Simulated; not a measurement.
# Tb2Bi2, PBE: a self-consistent calculation at fixed positions

Program: an electronic-structure code (development build), plane waves with its own PAW datasets. The cell is strained, with displaced atoms. It was generated, and needn't be a real material.

## Input

Lengths are in Å, energies in eV and positions fractional. Keys for the starting density, mixing and convergence are left out.

```yaml
crystal:
  lattice:
    - [-3.115168, -0.036411, 3.279533]
    - [3.042398, 0.04371, 3.206762]
    - [0.080121, 6.543371, 0.007299]
  atoms:
    - { symbol: Tb, position: [0.979061, 0.014197, 0.989934] }
    - { symbol: Tb, position: [0.519049, 0.465929, 0.516577] }
    - { symbol: Bi, position: [0.978245, 0.977528, 0.488222] }
    - { symbol: Bi, position: [0.57109, 0.52171, 0.037357] }
kpoints:
  mp_grid: { grid: [4, 4, 3], shift: [0.0, 0.0, 0.0] }
magnetization:
  spin_polarized: true
scf:
  occupations: { method: cold, width: 0.1957 }
hamiltonian:
  pseudopotentials: { kind: paw }
  xc: pbe
basis:
  ecutwfc: 420
```

## Result

- Free energy: -44683.3978 eV per cell, -11170.8495 eV per atom (its zero depends on the PAW datasets)
- Energy extrapolated to zero smearing: -44683.4107 eV per cell
- Valence electrons: 68
- k-points at the start of the run: 26
- Spin: collinear
- Total spin moment of the cell: about 11.8 μB

Electrons near each atom are the smooth valence density's integral over a sphere (radii in Å: Tb 1.40, Bi 1.40). The spheres may overlap, only waves up to 11 Å⁻¹ are summed, and the values aren't ionic charges. The spin moments are the program's own, from other spheres that don't overlap.

| Atom | Electrons | Spin moment, μB |
|---|---|---|
| Tb 1 | 16.73 | 5.81 |
| Tb 2 | 16.70 | 5.81 |
| Bi 3 | 13.06 | -0.02 |
| Bi 4 | 13.09 | -0.01 |

Long-wave Fourier components of the smooth valence density, as its integral over the cell times exp(-iG·r), in electrons:

| h k l | d, Å | Re | Im |
|---|---|---|---|
| 0 0 1 | 6.542 | -0.25 | -1.20 |
| 1 0 0 | 4.517 | 0.97 | 10.0 |
| 0 1 0 | 4.414 | 0.27 | -1.34 |
| 1 0 -1 | 3.746 | 7.29 | 2.16 |
| 0 1 1 | 3.693 | 7.87 | 2.56 |
| 1 0 1 | 3.688 | 8.86 | 3.73 |
| 0 1 -1 | 3.625 | 6.36 | 0.53 |
| 0 0 2 | 3.271 | 40.5 | -3.65 |
| 1 1 0 | 3.243 | 39.7 | -0.71 |
| 1 -1 0 | 3.078 | 38.2 | -3.77 |
| 1 1 1 | 2.908 | -2.01 | -6.90 |
| 1 1 -1 | 2.902 | -0.11 | -6.57 |
| 1 -1 -1 | 2.812 | 0.15 | 4.20 |
| 1 -1 1 | 2.758 | -0.42 | 3.36 |

This state isn't known to be the ground state. An open f shell has many self-consistent states, and a run often ends in a higher one.
